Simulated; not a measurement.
# Sb12Ni4, r2SCAN: a self-consistent calculation at fixed positions

Program: an electronic-structure code (development build), plane waves with its own PAW datasets. The cell is a known structure type with other elements put in, at an estimated volume. It was generated, and needn't be a real material.

## Input

Lengths are in Å, energies in eV and positions fractional. Keys for the starting density, mixing and convergence are left out.

```yaml
crystal:
  lattice:
    - [-4.528241, 4.528241, 4.528241]
    - [4.528241, -4.528241, 4.528241]
    - [4.528241, 4.528241, -4.528241]
  atoms:
    - { symbol: Sb, position: [0.4892, 0.1572, 0.332] }
    - { symbol: Sb, position: [0.8252, 0.1572, 0.668] }
    - { symbol: Sb, position: [0.5108, 0.8428, 0.668] }
    - { symbol: Sb, position: [0.1748, 0.8428, 0.332] }
    - { symbol: Sb, position: [0.332, 0.4892, 0.1572] }
    - { symbol: Sb, position: [0.668, 0.8252, 0.1572] }
    - { symbol: Sb, position: [0.668, 0.5108, 0.8428] }
    - { symbol: Sb, position: [0.332, 0.1748, 0.8428] }
    - { symbol: Sb, position: [0.1572, 0.332, 0.4892] }
    - { symbol: Sb, position: [0.1572, 0.668, 0.8252] }
    - { symbol: Sb, position: [0.8428, 0.668, 0.5108] }
    - { symbol: Sb, position: [0.8428, 0.332, 0.1748] }
    - { symbol: Ni, position: [0.5, 0.5, 0.5] }
    - { symbol: Ni, position: [0.0, 0.0, 0.5] }
    - { symbol: Ni, position: [0.5, 0.0, 0.0] }
    - { symbol: Ni, position: [0.0, 0.5, 0.0] }
kpoints:
  mp_grid: { grid: [3, 3, 3], shift: [0.0, 0.0, 0.0] }
magnetization:
  spin_polarized: false
scf:
  occupations: { method: fermi_dirac }
  lower_state_search: "off"
hamiltonian:
  pseudopotentials: { kind: paw }
  xc: r2scan
basis:
  ecutwfc: 500
```

## Result

- Free energy: -101372.5643 eV per cell, -6335.7853 eV per atom (its zero depends on the PAW datasets)
- Energy extrapolated to zero smearing: -101372.4056 eV per cell
- Valence electrons: 252
- k-points at the start of the run: 4
- Spin: not polarised

Electrons near each atom are the smooth valence density's integral over a sphere (radii in Å: Sb 1.40, Ni 1.38). The spheres may overlap, only waves up to 11 Å⁻¹ are summed, and the values aren't ionic charges.

| Atom | Electrons |
|---|---|
| Sb 1 | 13.15 |
| Sb 2 | 13.15 |
| Sb 3 | 13.15 |
| Sb 4 | 13.15 |
| Sb 5 | 13.15 |
| Sb 6 | 13.15 |
| Sb 7 | 13.15 |
| Sb 8 | 13.15 |
| Sb 9 | 13.15 |
| Sb 10 | 13.15 |
| Sb 11 | 13.15 |
| Sb 12 | 13.15 |
| Ni 13 | 18.06 |
| Ni 14 | 18.06 |
| Ni 15 | 18.06 |
| Ni 16 | 18.06 |

Long-wave Fourier components of the smooth valence density, as its integral over the cell times exp(-iG·r), in electrons:

| h k l | d, Å | Re | Im |
|---|---|---|---|
| 0 0 1 | 6.404 | -11.2 | 0.00 |
| 0 1 0 | 6.404 | -11.2 | 0.00 |
| 0 1 -1 | 6.404 | -11.2 | 0.00 |
| 1 0 0 | 6.404 | -11.2 | 0.00 |
| 1 0 -1 | 6.404 | -11.2 | 0.00 |
| 1 -1 0 | 6.404 | -11.2 | 0.00 |
| 1 1 -1 | 4.528 | -59.0 | 0.00 |
| 1 -1 1 | 4.528 | -59.0 | 0.00 |
| 1 -1 -1 | 4.528 | -59.0 | 0.00 |
| 0 1 1 | 3.697 | -14.9 | 0.00 |
| 0 1 -2 | 3.697 | -14.9 | 0.00 |
| 0 2 -1 | 3.697 | -14.9 | 0.00 |
| 1 0 1 | 3.697 | -14.9 | 0.00 |
| 1 0 -2 | 3.697 | -14.9 | 0.00 |

This state isn't known to be the ground state.
